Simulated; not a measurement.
# F6Cr2K2, a composed functional: a self-consistent calculation at fixed positions

Program: an electronic-structure code (development build), plane waves with its own PAW datasets. The cell matches entry 4124105 of the Crystallography Open Database, at 1.026 times its volume per atom.

## Input

Lengths are in Å, energies in eV and positions fractional. Keys for the starting density, mixing and convergence are left out.

```yaml
crystal:
  lattice:
    - [-3.05230646, 3.05230646, 4.04564881]
    - [3.05230646, -3.05230646, 4.04564881]
    - [3.05230646, 3.05230646, -4.04564881]
  atoms:
    - { symbol: F, position: [0.75, 0.25, 0.5] }
    - { symbol: F, position: [0.25, 0.75, 0.5] }
    - { symbol: Cr, position: [0.5, 0.0, 0.5] }
    - { symbol: Cr, position: [0.0, 0.5, 0.5] }
    - { symbol: K, position: [0.25, 0.25, 0.0] }
    - { symbol: K, position: [0.75, 0.75, 0.0] }
    - { symbol: F, position: [0.732, 0.232, 0.964] }
    - { symbol: F, position: [0.232, 0.268, 0.5] }
    - { symbol: F, position: [0.268, 0.768, 0.036] }
    - { symbol: F, position: [0.768, 0.732, 0.5] }
kpoints:
  mp_grid: { grid: [4, 4, 4], shift: [0.5, 0.5, 0.5] }
magnetization:
  spin_polarized: false
scf:
  occupations: { method: fermi_dirac }
  lower_state_search: "off"
hamiltonian:
  pseudopotentials: { kind: paw }
  xc: { exchange: pbe, correlation: lda }
basis:
  ecutwfc: 420
```

## Result

- Free energy: -14834.6239 eV per cell, -1483.4624 eV per atom (its zero depends on the PAW datasets)
- Energy extrapolated to zero smearing: -14834.3776 eV per cell
- Valence electrons: 88
- k-points at the start of the run: 11
- Spin: not polarised

Electrons near each atom are the smooth valence density's integral over a sphere (radii in Å: F 0.96, Cr 1.40, K 1.40). The spheres may overlap, only waves up to 11 Å⁻¹ are summed, and the values aren't ionic charges.

| Atom | Electrons |
|---|---|
| F 1 | 6.74 |
| F 2 | 6.74 |
| Cr 3 | 13.36 |
| Cr 4 | 13.36 |
| K 5 | 7.81 |
| K 6 | 7.81 |
| F 7 | 6.72 |
| F 8 | 6.72 |
| F 9 | 6.72 |
| F 10 | 6.72 |

Long-wave Fourier components of the smooth valence density, as its integral over the cell times exp(-iG·r), in electrons:

| h k l | d, Å | Re | Im |
|---|---|---|---|
| 0 0 1 | 4.317 | -22.2 | 0.00 |
| 1 -1 0 | 4.317 | -22.2 | 0.00 |
| 1 1 -1 | 4.046 | 21.7 | 0.00 |
| 1 -1 1 | 3.052 | 18.6 | 0.00 |
| 1 -1 -1 | 3.052 | 18.6 | 0.00 |
| 0 2 -1 | 2.952 | -17.9 | 0.00 |
| 1 1 0 | 2.952 | -17.9 | 0.00 |
| 1 1 -2 | 2.952 | -17.9 | 0.00 |
| 2 0 -1 | 2.952 | -17.9 | 0.00 |
| 0 1 1 | 2.587 | 4.52 | 0.00 |
| 0 1 -2 | 2.587 | -4.52 | 0.00 |
| 1 0 1 | 2.587 | -4.52 | 0.00 |
| 1 0 -2 | 2.587 | 4.52 | 0.00 |
| 1 -2 0 | 2.587 | -4.52 | 0.00 |

This state isn't known to be the ground state.
